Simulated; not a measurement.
# La4Rh4Sb4, PBE with spin-orbit coupling: a self-consistent calculation at fixed positions

Program: an electronic-structure code (development build), plane waves with its own PAW datasets. The cell is a known structure type with other elements put in, at an estimated volume. It was generated, and needn't be a real material.

## Input

Lengths are in Å, energies in eV and positions fractional. Keys for the starting density, mixing and convergence are left out.

```yaml
crystal:
  lattice:
    - [7.419252, 0.0, 0.0]
    - [0.0, 4.623287, 0.0]
    - [0.0, 0.0, 7.874083]
  atoms:
    - { symbol: La, position: [0.0117, 0.25, 0.7002] }
    - { symbol: La, position: [0.4883, 0.75, 0.2002] }
    - { symbol: La, position: [0.5117, 0.25, 0.7998] }
    - { symbol: La, position: [0.9883, 0.75, 0.2998] }
    - { symbol: Rh, position: [0.3032, 0.25, 0.4171] }
    - { symbol: Rh, position: [0.1968, 0.75, 0.9171] }
    - { symbol: Rh, position: [0.8032, 0.25, 0.0829] }
    - { symbol: Rh, position: [0.6968, 0.75, 0.5829] }
    - { symbol: Sb, position: [0.1892, 0.25, 0.0897] }
    - { symbol: Sb, position: [0.3108, 0.75, 0.5897] }
    - { symbol: Sb, position: [0.6892, 0.25, 0.4103] }
    - { symbol: Sb, position: [0.8108, 0.75, 0.9103] }
kpoints:
  mp_grid: { grid: [3, 4, 3], shift: [0.5, 0.5, 0.0] }
magnetization:
  noncollinear: true
  spin_orbit: true
scf:
  occupations: { method: fermi_dirac }
hamiltonian:
  pseudopotentials: { kind: paw_fr }
  xc: pbe
basis:
  ecutwfc: 420
```

## Result

- Free energy: -76599.8019 eV per cell, -6383.3168 eV per atom (its zero depends on the PAW datasets)
- Energy extrapolated to zero smearing: -76599.6632 eV per cell
- Valence electrons: 172
- k-points at the start of the run: 8
- Spin: spinor wavefunctions, with every site's spin moment under 0.01 μB

Electrons near each atom are the smooth valence density's integral over a sphere (radii in Å: La 1.40, Rh 1.40, Sb 1.40). The spheres may overlap, only waves up to 11 Å⁻¹ are summed, and the values aren't ionic charges.

| Atom | Electrons |
|---|---|
| La 1 | 8.28 |
| La 2 | 8.28 |
| La 3 | 8.28 |
| La 4 | 8.28 |
| Rh 5 | 16.32 |
| Rh 6 | 16.32 |
| Rh 7 | 16.32 |
| Rh 8 | 16.32 |
| Sb 9 | 13.34 |
| Sb 10 | 13.34 |
| Sb 11 | 13.34 |
| Sb 12 | 13.34 |

Long-wave Fourier components of the smooth valence density, as its integral over the cell times exp(-iG·r), in electrons:

| h k l | d, Å | Re | Im |
|---|---|---|---|
| 1 0 1 | 5.400 | 22.9 | 0.00 |
| 1 0 -1 | 5.400 | 22.9 | 0.00 |
| 0 1 1 | 3.987 | -26.5 | 0.00 |
| 0 1 -1 | 3.987 | 26.5 | 0.00 |
| 0 0 2 | 3.937 | 25.5 | 0.00 |
| 2 0 0 | 3.710 | -47.6 | 0.00 |
| 1 1 1 | 3.512 | 8.68 | 0.00 |
| 1 1 -1 | 3.512 | 8.68 | 0.00 |
| 1 -1 1 | 3.512 | -8.68 | 0.00 |
| 1 -1 -1 | 3.512 | -8.68 | 0.00 |
| 1 0 2 | 3.478 | 4.96 | 0.00 |
| 1 0 -2 | 3.478 | -4.96 | 0.00 |
| 2 0 1 | 3.356 | 2.75 | 0.00 |
| 2 0 -1 | 3.356 | -2.75 | 0.00 |

This state isn't known to be the ground state.
